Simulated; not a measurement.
# Au16Br16, LDA: a self-consistent calculation at fixed positions

Program: an electronic-structure code (development build), plane waves with its own PAW datasets. The cell is a slab in vacuum. It was generated, and needn't be a real material.

## Input

Lengths are in Å, energies in eV and positions fractional. Keys for the starting density, mixing and convergence are left out.

```yaml
crystal:
  lattice:
    - [6.788094, 0.0, 0.0]
    - [-3.30471, 5.626595, 0.0]
    - [0.0, 0.0, 38.07981084]
  atoms:
    - { symbol: Au, position: [0.908711, 0.999091, 0.22414089] }
    - { symbol: Au, position: [0.573194, 0.354539, 0.37276891] }
    - { symbol: Au, position: [0.233393, 0.713617, 0.5186471] }
    - { symbol: Au, position: [0.867139, 0.1306, 0.65081316] }
    - { symbol: Au, position: [0.479213, 0.005435, 0.2259764] }
    - { symbol: Au, position: [0.125233, 0.43451, 0.37110026] }
    - { symbol: Au, position: [0.69802, 0.716238, 0.51100488] }
    - { symbol: Au, position: [0.405799, 0.157316, 0.65870998] }
    - { symbol: Au, position: [0.742881, 0.191512, 0.28747539] }
    - { symbol: Au, position: [0.429436, 0.560852, 0.44597679] }
    - { symbol: Au, position: [0.001108, 0.882638, 0.58587797] }
    - { symbol: Au, position: [0.691675, 0.328171, 0.73451372] }
    - { symbol: Au, position: [0.925227, 0.506657, 0.2232154] }
    - { symbol: Au, position: [0.598051, 0.899024, 0.37681236] }
    - { symbol: Au, position: [0.261199, 0.268713, 0.51839422] }
    - { symbol: Au, position: [0.816197, 0.620778, 0.65730539] }
    - { symbol: Br, position: [0.988457, 0.984336, 0.2937156] }
    - { symbol: Br, position: [0.624805, 0.402093, 0.43475043] }
    - { symbol: Br, position: [0.21405, 0.688602, 0.57664194] }
    - { symbol: Br, position: [0.905061, 0.170386, 0.73085905] }
    - { symbol: Br, position: [0.370133, 0.703448, 0.25315121] }
    - { symbol: Br, position: [0.977457, 0.086738, 0.39436064] }
    - { symbol: Br, position: [0.581028, 0.370399, 0.53821066] }
    - { symbol: Br, position: [0.213168, 0.803499, 0.68559751] }
    - { symbol: Br, position: [0.583861, 0.434329, 0.31353634] }
    - { symbol: Br, position: [0.220455, 0.781117, 0.45555687] }
    - { symbol: Br, position: [0.866603, 0.224793, 0.60216187] }
    - { symbol: Br, position: [0.464375, 0.499423, 0.73836795] }
    - { symbol: Br, position: [0.246909, 0.80335, 0.33308614] }
    - { symbol: Br, position: [0.874146, 0.142082, 0.48256396] }
    - { symbol: Br, position: [0.487229, 0.464765, 0.63024928] }
    - { symbol: Br, position: [0.106247, 0.792383, 0.77678461] }
kpoints:
  mp_grid: { grid: [3, 3, 1], shift: [0.5, 0.5, 0.0] }
magnetization:
  spin_polarized: false
scf:
  occupations: { method: gaussian, width: 0.1549 }
  lower_state_search: "off"
hamiltonian:
  pseudopotentials: { kind: paw }
  xc: lda
efield:
  axis: 3
  dipole_correction: true
basis:
  ecutwfc: 420
```

## Result

- Free energy: -248921.3741 eV per cell, -7778.7929 eV per atom (its zero depends on the PAW datasets)
- Energy extrapolated to zero smearing: -248921.2723 eV per cell
- Valence electrons: 416
- k-points at the start of the run: 5
- Spin: not polarised

Electrons near each atom are the smooth valence density's integral over a sphere (radii in Å: Au 1.40, Br 1.40). The spheres may overlap, only waves up to 11 Å⁻¹ are summed, and the values aren't ionic charges.

| Atom | Electrons |
|---|---|
| Au 1 | 17.56 |
| Au 2 | 17.94 |
| Au 3 | 18.00 |
| Au 4 | 18.22 |
| Au 5 | 18.14 |
| Au 6 | 18.00 |
| Au 7 | 17.92 |
| Au 8 | 18.33 |
| Au 9 | 17.72 |
| Au 10 | 18.13 |
| Au 11 | 17.71 |
| Au 12 | 18.06 |
| Au 13 | 17.58 |
| Au 14 | 17.80 |
| Au 15 | 18.11 |
| Au 16 | 17.98 |
| Br 17 | 5.98 |
| Br 18 | 6.65 |
| Br 19 | 6.43 |
| Br 20 | 6.28 |
| Br 21 | 6.76 |
| Br 22 | 6.56 |
| Br 23 | 6.88 |
| Br 24 | 6.27 |
| Br 25 | 6.21 |
| Br 26 | 6.13 |
| Br 27 | 7.03 |
| Br 28 | 6.08 |
| Br 29 | 6.01 |
| Br 30 | 5.99 |
| Br 31 | 6.90 |
| Br 32 | 5.79 |

Long-wave Fourier components of the smooth valence density, as its integral over the cell times exp(-iG·r), in electrons:

| h k l | d, Å | Re | Im |
|---|---|---|---|
| 0 0 1 | 38.080 | -219 | -34.5 |
| 0 0 2 | 19.040 | -47.4 | -20.7 |
| 0 0 3 | 12.693 | 40.5 | 32.6 |
| 0 0 4 | 9.520 | 36.0 | 34.5 |
| 0 0 5 | 7.616 | 4.57 | -21.6 |
| 0 0 6 | 6.347 | 4.16 | -59.9 |
| 1 0 0 | 5.853 | -7.12 | 36.0 |
| 1 0 1 | 5.785 | 21.4 | 18.7 |
| 1 0 -1 | 5.785 | 10.7 | -7.17 |
| 1 -1 0 | 5.772 | -10.7 | -6.80 |
| 1 -1 1 | 5.706 | 20.5 | 22.5 |
| 1 -1 -1 | 5.706 | -74.6 | -36.4 |
| 0 1 0 | 5.627 | -5.64 | -16.7 |
| 1 0 2 | 5.595 | -4.78 | -98.7 |

This state isn't known to be the ground state.
